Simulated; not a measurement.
# YMnFe2O5, PBEsol: a self-consistent calculation at fixed positions

Program: an electronic-structure code (development build), plane waves with its own PAW datasets. The cell is a known structure type with other elements put in, at an estimated volume. It was generated, and needn't be a real material.

## Input

Lengths are in Å, energies in eV and positions fractional. Keys for the starting density, mixing and convergence are left out.

```yaml
crystal:
  lattice:
    - [3.631375, 0.0, 0.0]
    - [0.0, 3.617853, 0.0]
    - [0.0, 0.0, 6.98994]
  atoms:
    - { symbol: "Y", position: [0.0, 0.0, 0.5] }
    - { symbol: Mn, position: [0.0, 0.0, 0.0] }
    - { symbol: Fe, position: [0.5, 0.5, 0.26414] }
    - { symbol: Fe, position: [0.5, 0.5, 0.73586] }
    - { symbol: O, position: [0.5, 0.5, 0.0] }
    - { symbol: O, position: [0.5, 0.0, 0.314] }
    - { symbol: O, position: [0.5, 0.0, 0.686] }
    - { symbol: O, position: [0.0, 0.5, 0.3125] }
    - { symbol: O, position: [0.0, 0.5, 0.6875] }
kpoints:
  mp_grid: { grid: [5, 5, 3], shift: [0.0, 0.0, 0.5] }
magnetization:
  spin_polarized: false
scf:
  occupations: { method: fermi_dirac }
  lower_state_search: "off"
hamiltonian:
  pseudopotentials: { kind: paw }
  xc: pbesol
basis:
  ecutwfc: 420
```

## Result

- Free energy: -19362.7665 eV per cell, -2151.4185 eV per atom (its zero depends on the PAW datasets)
- Energy extrapolated to zero smearing: -19362.4119 eV per cell
- Valence electrons: 88
- k-points at the start of the run: 18
- Spin: not polarised

Electrons near each atom are the smooth valence density's integral over a sphere (radii in Å: Y 1.40, Mn 1.40, Fe 1.40, O 0.95). The spheres may overlap, only waves up to 11 Å⁻¹ are summed, and the values aren't ionic charges.

| Atom | Electrons |
|---|---|
| Y 1 | 9.48 |
| Mn 2 | 13.75 |
| Fe 3 | 17.37 |
| Fe 4 | 17.37 |
| O 5 | 5.60 |
| O 6 | 5.80 |
| O 7 | 5.80 |
| O 8 | 5.80 |
| O 9 | 5.80 |

Long-wave Fourier components of the smooth valence density, as its integral over the cell times exp(-iG·r), in electrons:

| h k l | d, Å | Re | Im |
|---|---|---|---|
| 0 0 1 | 6.990 | -1.33 | 0.00 |
| 1 0 0 | 3.631 | -11.9 | 0.00 |
| 0 1 0 | 3.618 | -11.9 | 0.00 |
| 0 0 2 | 3.495 | -15.4 | 0.00 |
| 1 0 1 | 3.223 | 2.57 | 0.00 |
| 1 0 -1 | 3.223 | 2.57 | 0.00 |
| 0 1 1 | 3.213 | 2.41 | 0.00 |
| 0 1 -1 | 3.213 | 2.41 | 0.00 |
| 1 1 0 | 2.563 | 22.3 | 0.00 |
| 1 -1 0 | 2.563 | 22.3 | 0.00 |
| 1 0 2 | 2.518 | 29.6 | 0.00 |
| 1 0 -2 | 2.518 | 29.6 | 0.00 |
| 0 1 2 | 2.514 | 29.7 | 0.00 |
| 0 1 -2 | 2.514 | 29.7 | 0.00 |

This state isn't known to be the ground state.
